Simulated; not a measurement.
# SiNi2, a composed functional: a self-consistent calculation at fixed positions

Program: an electronic-structure code (development build), plane waves with its own PAW datasets. The cell is a crystal's, with a point defect. It was generated, and needn't be a real material.

## Input

Lengths are in Å, energies in eV and positions fractional. Keys for the starting density, mixing and convergence are left out.

```yaml
crystal:
  lattice:
    - [3.679778, -0.046162, 0.04167]
    - [-0.046162, 3.660815, -0.042752]
    - [0.04167, -0.042752, 3.598027]
  atoms:
    - { symbol: Si, position: [0.932996, 0.991402, 0.949897] }
    - { symbol: Ni, position: [0.135489, 0.491679, 0.475793] }
    - { symbol: Ni, position: [0.557261, 0.933315, 0.513366] }
kpoints:
  mp_grid: { grid: [3, 3, 3], shift: [0, 0, 0] }
magnetization:
  spin_polarized: false
scf:
  occupations: { method: fermi_dirac, width: 0.0203 }
hamiltonian:
  pseudopotentials: { kind: paw }
  xc:
    exchange: pbe
    correlation: pbe
    exx: { coeff: 0.443, omega: 0.208 }
basis:
  ecutwfc: 420
```

## Result

The hybrid ran on the mesh above. Its free energy and density were then corrected to a 5×5×5 mesh, by adding the change that a PBE run showed between the two meshes.

- Free energy: -12307.7165 eV per cell, -4102.5722 eV per atom (its zero depends on the PAW datasets)
- Valence electrons: 40
- k-points at the start of the run: 14
- Spin: not polarised

Electrons near each atom are the smooth valence density's integral over a sphere (radii in Å: Si 1.40, Ni 1.38). The spheres may overlap, only waves up to 11 Å⁻¹ are summed, and the values aren't ionic charges.

| Atom | Electrons |
|---|---|
| Si 1 | 3.26 |
| Ni 2 | 17.51 |
| Ni 3 | 17.80 |

Long-wave Fourier components of the smooth valence density, as its integral over the cell times exp(-iG·r), in electrons:

| h k l | d, Å | Re | Im |
|---|---|---|---|
| 1 0 0 | 3.678 | -2.65 | -5.20 |
| 0 1 0 | 3.659 | 0.30 | 5.34 |
| 0 0 1 | 3.597 | -27.8 | -0.41 |
| 1 -1 0 | 2.627 | -16.3 | 19.3 |
| 1 0 1 | 2.601 | 2.06 | 3.02 |
| 0 1 -1 | 2.595 | 2.02 | -7.56 |
| 1 1 0 | 2.563 | -20.9 | 8.61 |
| 1 0 -1 | 2.543 | 5.72 | 7.18 |
| 0 1 1 | 2.536 | 0.83 | -1.37 |
| 1 -1 1 | 2.155 | 15.5 | -16.1 |
| 1 -1 -1 | 2.089 | 13.9 | -16.5 |
| 1 1 -1 | 2.088 | 17.3 | -7.32 |
| 1 1 1 | 2.087 | 19.7 | -6.89 |
| 2 0 0 | 1.839 | 6.01 | -16.3 |

This state isn't known to be the ground state.
